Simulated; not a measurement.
# O2Li2P2, HSE06: a self-consistent calculation at fixed positions

Program: an electronic-structure code (development build), plane waves with its own PAW datasets. The cell is a known structure type with other elements put in, at an estimated volume. It was generated, and needn't be a real material.

## Input

Lengths are in Å, energies in eV and positions fractional. Keys for the starting density, mixing and convergence are left out.

```yaml
crystal:
  lattice:
    - [3.549591, 0.0, 0.0]
    - [0.0, 3.549591, 0.0]
    - [0.0, 0.0, 5.792248]
  atoms:
    - { symbol: O, position: [0.0, 0.0, 0.0] }
    - { symbol: O, position: [0.5, 0.5, 0.0] }
    - { symbol: Li, position: [0.5, 0.0, 0.76] }
    - { symbol: Li, position: [0.0, 0.5, 0.24] }
    - { symbol: P, position: [0.5, 0.0, 0.24] }
    - { symbol: P, position: [0.0, 0.5, 0.76] }
kpoints:
  mp_grid: { grid: [4, 4, 2], shift: [0, 0, 0] }
magnetization:
  spin_polarized: false
scf:
  occupations: { method: fermi_dirac }
hamiltonian:
  pseudopotentials: { kind: paw }
  xc: hse06
basis:
  ecutwfc: 420
```

## Result

The hybrid ran on the mesh above. Its free energy and density were then corrected to a 5×5×3 mesh, by adding the change that a PBE run showed between the two meshes.

- Free energy: -3049.6222 eV per cell, -508.2704 eV per atom (its zero depends on the PAW datasets)
- Valence electrons: 28
- k-points at the start of the run: 12
- Spin: not polarised

Electrons near each atom are the smooth valence density's integral over a sphere (radii in Å: O 0.95, Li 1.40, P 1.39). The spheres may overlap, only waves up to 11 Å⁻¹ are summed, and the values aren't ionic charges.

| Atom | Electrons |
|---|---|
| O 1 | 5.56 |
| O 2 | 5.56 |
| Li 3 | 3.11 |
| Li 4 | 3.11 |
| P 5 | 4.09 |
| P 6 | 4.09 |

Long-wave Fourier components of the smooth valence density, as its integral over the cell times exp(-iG·r), in electrons:

| h k l | d, Å | Re | Im |
|---|---|---|---|
| 0 0 1 | 5.792 | 11.8 | 0.00 |
| 0 1 1 | 3.026 | 0.00 | 0.42 |
| 0 1 -1 | 3.026 | 0.00 | -0.42 |
| 1 0 1 | 3.026 | 0.00 | -0.42 |
| 1 0 -1 | 3.026 | 0.00 | 0.42 |
| 0 0 2 | 2.896 | 2.00 | 0.00 |
| 1 1 0 | 2.510 | 2.62 | 0.00 |
| 1 -1 0 | 2.510 | 2.62 | 0.00 |
| 1 1 1 | 2.303 | 6.82 | 0.00 |
| 1 1 -1 | 2.303 | 6.82 | 0.00 |
| 1 -1 1 | 2.303 | 6.82 | 0.00 |
| 1 -1 -1 | 2.303 | 6.82 | 0.00 |
| 0 1 2 | 2.244 | 0.00 | 0.44 |
| 0 1 -2 | 2.244 | 0.00 | -0.44 |

This state isn't known to be the ground state.
